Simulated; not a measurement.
# Ga2Nb6, a composed functional +U: a self-consistent calculation at fixed positions

Program: an electronic-structure code (development build), plane waves with its own PAW datasets. The cell is a known structure type with other elements put in, at an estimated volume. It was generated, and needn't be a real material.

## Input

Lengths are in Å, energies in eV and positions fractional. Keys for the starting density, mixing and convergence are left out.

```yaml
crystal:
  lattice:
    - [3.19975906, 0.0, 0.0]
    - [1.59987903, -5.15559817, 0.0]
    - [0.0, 0.0, -8.03593412]
  atoms:
    - { symbol: Ga, position: [0.744, 0.512, 0.75] }
    - { symbol: Ga, position: [0.256, 0.488, 0.25] }
    - { symbol: Nb, position: [0.4262, 0.1476, 0.75] }
    - { symbol: Nb, position: [0.5738, 0.8524, 0.25] }
    - { symbol: Nb, position: [0.1345, 0.731, 0.938] }
    - { symbol: Nb, position: [0.8655, 0.269, 0.438] }
    - { symbol: Nb, position: [0.8655, 0.269, 0.062] }
    - { symbol: Nb, position: [0.1345, 0.731, 0.562] }
kpoints:
  mp_grid: { grid: [6, 4, 3], shift: [0.0, 0.5, 0.0] }
magnetization:
  spin_polarized: false
scf:
  occupations: { method: fermi_dirac, width: 0.0441 }
  lower_state_search: "off"
hamiltonian:
  pseudopotentials: { kind: paw }
  xc: { exchange: { rpw86: 0.66, slater: 0.34 }, correlation: lda }
  hubbard:
    projectors: all-electron-ortho-atomic
    sites: [{ species: Nb, l: d, u_eff: 3.15 }]
basis:
  ecutwfc: 420
```

## Result

- Free energy: -35002.0586 eV per cell, -4375.2573 eV per atom (its zero depends on the PAW datasets)
- Energy extrapolated to zero smearing: -35002.0281 eV per cell
- Valence electrons: 104
- k-points at the start of the run: 24
- Spin: not polarised

Electrons near each atom are the smooth valence density's integral over a sphere (radii in Å: Ga 1.40, Nb 1.40). The spheres may overlap, only waves up to 11 Å⁻¹ are summed, and the values aren't ionic charges.

| Atom | Electrons |
|---|---|
| Ga 1 | 13.20 |
| Ga 2 | 13.20 |
| Nb 3 | 11.46 |
| Nb 4 | 11.46 |
| Nb 5 | 11.52 |
| Nb 6 | 11.52 |
| Nb 7 | 11.52 |
| Nb 8 | 11.52 |

Eigenvalues of the Hubbard occupation matrices (for one spin):

- Nb 3 4d: 0.34 0.37 0.38 0.52 0.55
- Nb 4 4d: 0.34 0.37 0.38 0.52 0.55
- Nb 5 4d: 0.38 0.42 0.43 0.46 0.50
- Nb 6 4d: 0.38 0.42 0.43 0.46 0.50
- Nb 7 4d: 0.38 0.42 0.43 0.46 0.50
- Nb 8 4d: 0.38 0.42 0.43 0.46 0.50

Long-wave Fourier components of the smooth valence density, as its integral over the cell times exp(-iG·r), in electrons:

| h k l | d, Å | Re | Im |
|---|---|---|---|
| 0 1 0 | 5.156 | -15.2 | 0.00 |
| 0 1 1 | 4.339 | -0.74 | 0.00 |
| 0 1 -1 | 4.339 | 0.74 | 0.00 |
| 0 0 2 | 4.018 | -13.5 | 0.00 |
| 0 1 2 | 3.169 | 7.67 | 0.00 |
| 0 1 -2 | 3.169 | 7.67 | 0.00 |
| 1 0 0 | 3.056 | 5.50 | 0.00 |
| 1 1 0 | 3.056 | 5.50 | 0.00 |
| 1 0 1 | 2.856 | -4.71 | 0.00 |
| 1 0 -1 | 2.856 | 4.71 | 0.00 |
| 1 1 1 | 2.856 | 4.71 | 0.00 |
| 1 1 -1 | 2.856 | -4.71 | 0.00 |
| 0 2 0 | 2.578 | -8.43 | 0.00 |
| 0 2 1 | 2.455 | 14.5 | 0.00 |

This state isn't known to be the ground state.
